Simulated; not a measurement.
# Pb4Sm2Au2, a composed functional: a self-consistent calculation at fixed positions

Program: an electronic-structure code (development build), plane waves with its own PAW datasets. The cell is a known structure type with other elements put in, at an estimated volume. It was generated, and needn't be a real material.

## Input

Lengths are in Å, energies in eV and positions fractional. Keys for the starting density, mixing and convergence are left out.

```yaml
crystal:
  lattice:
    - [4.543932, 0.0, 0.0]
    - [0.0, 4.543932, 0.0]
    - [0.0, 0.0, 9.630291]
  atoms:
    - { symbol: Pb, position: [0.25, 0.25, 0.8153] }
    - { symbol: Pb, position: [0.75, 0.75, 0.1847] }
    - { symbol: Sm, position: [0.75, 0.75, 0.7635] }
    - { symbol: Sm, position: [0.25, 0.25, 0.2365] }
    - { symbol: Pb, position: [0.75, 0.25, 0.5] }
    - { symbol: Pb, position: [0.25, 0.75, 0.5] }
    - { symbol: Au, position: [0.75, 0.25, 0.0] }
    - { symbol: Au, position: [0.25, 0.75, 0.0] }
kpoints:
  mp_grid: { grid: [4, 4, 2], shift: [0.5, 0.5, 0.5] }
magnetization:
  spin_polarized: false
scf:
  occupations: { method: fermi_dirac }
  lower_state_search: standard
hamiltonian:
  pseudopotentials: { kind: paw }
  xc: { exchange: r2scan, correlation: pbe }
basis:
  ecutwfc: 500
```

## Result

- Free energy: -90507.9871 eV per cell, -11313.4984 eV per atom (its zero depends on the PAW datasets)
- Energy extrapolated to zero smearing: -90507.8285 eV per cell
- Valence electrons: 126
- k-points at the start of the run: 16 (the crystal's symmetry wasn't imposed)
- Spin: not polarised

Electrons near each atom are the smooth valence density's integral over a sphere (radii in Å: Pb 1.40, Sm 1.40, Au 1.40). The spheres may overlap, only waves up to 11 Å⁻¹ are summed, and the values aren't ionic charges.

| Atom | Electrons |
|---|---|
| Pb 1 | 12.17 |
| Pb 2 | 12.17 |
| Sm 3 | 13.72 |
| Sm 4 | 13.72 |
| Pb 5 | 12.08 |
| Pb 6 | 12.07 |
| Au 7 | 17.95 |
| Au 8 | 17.95 |

Long-wave Fourier components of the smooth valence density, as its integral over the cell times exp(-iG·r), in electrons:

| h k l | d, Å | Re | Im |
|---|---|---|---|
| 0 0 1 | 9.630 | 23.0 | 0.00 |
| 0 0 2 | 4.815 | 14.0 | 0.00 |
| 0 1 1 | 4.109 | -4.16 | 0.01 |
| 0 1 -1 | 4.109 | 4.16 | 0.01 |
| 1 0 1 | 4.109 | -4.16 | -0.01 |
| 1 0 -1 | 4.109 | 4.16 | -0.01 |
| 0 1 2 | 3.305 | 8.80 | -0.01 |
| 0 1 -2 | 3.305 | -8.80 | -0.01 |
| 1 0 2 | 3.305 | 8.80 | 0.01 |
| 1 0 -2 | 3.305 | -8.80 | 0.01 |
| 1 1 0 | 3.213 | 6.65 | 0.00 |
| 1 -1 0 | 3.213 | -6.65 | 0.00 |
| 0 0 3 | 3.210 | -10.9 | 0.00 |
| 1 1 1 | 3.048 | 1.05 | 0.00 |

This state isn't known to be the ground state.
